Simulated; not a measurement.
# Cs2Be2, BLYP: a self-consistent calculation at fixed positions

Program: an electronic-structure code (development build), plane waves with its own PAW datasets. The cell is a known structure type with other elements put in, at an estimated volume. It was generated, and needn't be a real material.

## Input

Lengths are in Å, energies in eV and positions fractional. Keys for the starting density, mixing and convergence are left out.

```yaml
crystal:
  lattice:
    - [10.015701, 0.0, 0.0]
    - [0.0, 6.809963, 0.0]
    - [0.0, 0.0, 5.807947]
  atoms:
    - { symbol: Cs, position: [0.0, 0.5, 0.683] }
    - { symbol: Cs, position: [0.5, 0.0, 0.317] }
    - { symbol: Be, position: [0.0, 0.0, 0.068] }
    - { symbol: Be, position: [0.5, 0.5, 0.932] }
kpoints:
  mp_grid: { grid: [2, 3, 3], shift: [0.0, 0.0, 0.0] }
magnetization:
  spin_polarized: false
scf:
  occupations: { method: fermi_dirac, width: 0.0708 }
  lower_state_search: "off"
hamiltonian:
  pseudopotentials: { kind: paw }
  xc: blyp
basis:
  ecutwfc: 420
```

## Result

- Free energy: -11559.5144 eV per cell, -2889.8786 eV per atom (its zero depends on the PAW datasets)
- Energy extrapolated to zero smearing: -11559.4481 eV per cell
- Valence electrons: 22
- k-points at the start of the run: 8
- Spin: not polarised

Electrons near each atom are the smooth valence density's integral over a sphere (radii in Å: Cs 1.40, Be 1.31). The spheres may overlap, only waves up to 11 Å⁻¹ are summed, and the values aren't ionic charges.

| Atom | Electrons |
|---|---|
| Cs 1 | 6.64 |
| Cs 2 | 6.64 |
| Be 3 | 1.12 |
| Be 4 | 1.12 |

Long-wave Fourier components of the smooth valence density, as its integral over the cell times exp(-iG·r), in electrons:

| h k l | d, Å | Re | Im |
|---|---|---|---|
| 0 0 1 | 5.808 | -2.46 | 0.00 |
| 1 1 0 | 5.631 | -9.57 | 0.00 |
| 1 -1 0 | 5.631 | -9.57 | 0.00 |
| 1 0 1 | 5.024 | 0.00 | 9.41 |
| 1 0 -1 | 5.024 | 0.00 | -9.41 |
| 2 0 0 | 5.008 | 14.1 | 0.00 |
| 0 1 1 | 4.419 | 0.00 | -10.2 |
| 0 1 -1 | 4.419 | 0.00 | 10.2 |
| 1 1 1 | 4.043 | 5.47 | 0.00 |
| 1 1 -1 | 4.043 | 5.47 | 0.00 |
| 1 -1 1 | 4.043 | 5.47 | 0.00 |
| 1 -1 -1 | 4.043 | 5.47 | 0.00 |
| 2 0 1 | 3.793 | -2.11 | 0.00 |
| 2 0 -1 | 3.793 | -2.11 | 0.00 |

This state isn't known to be the ground state.
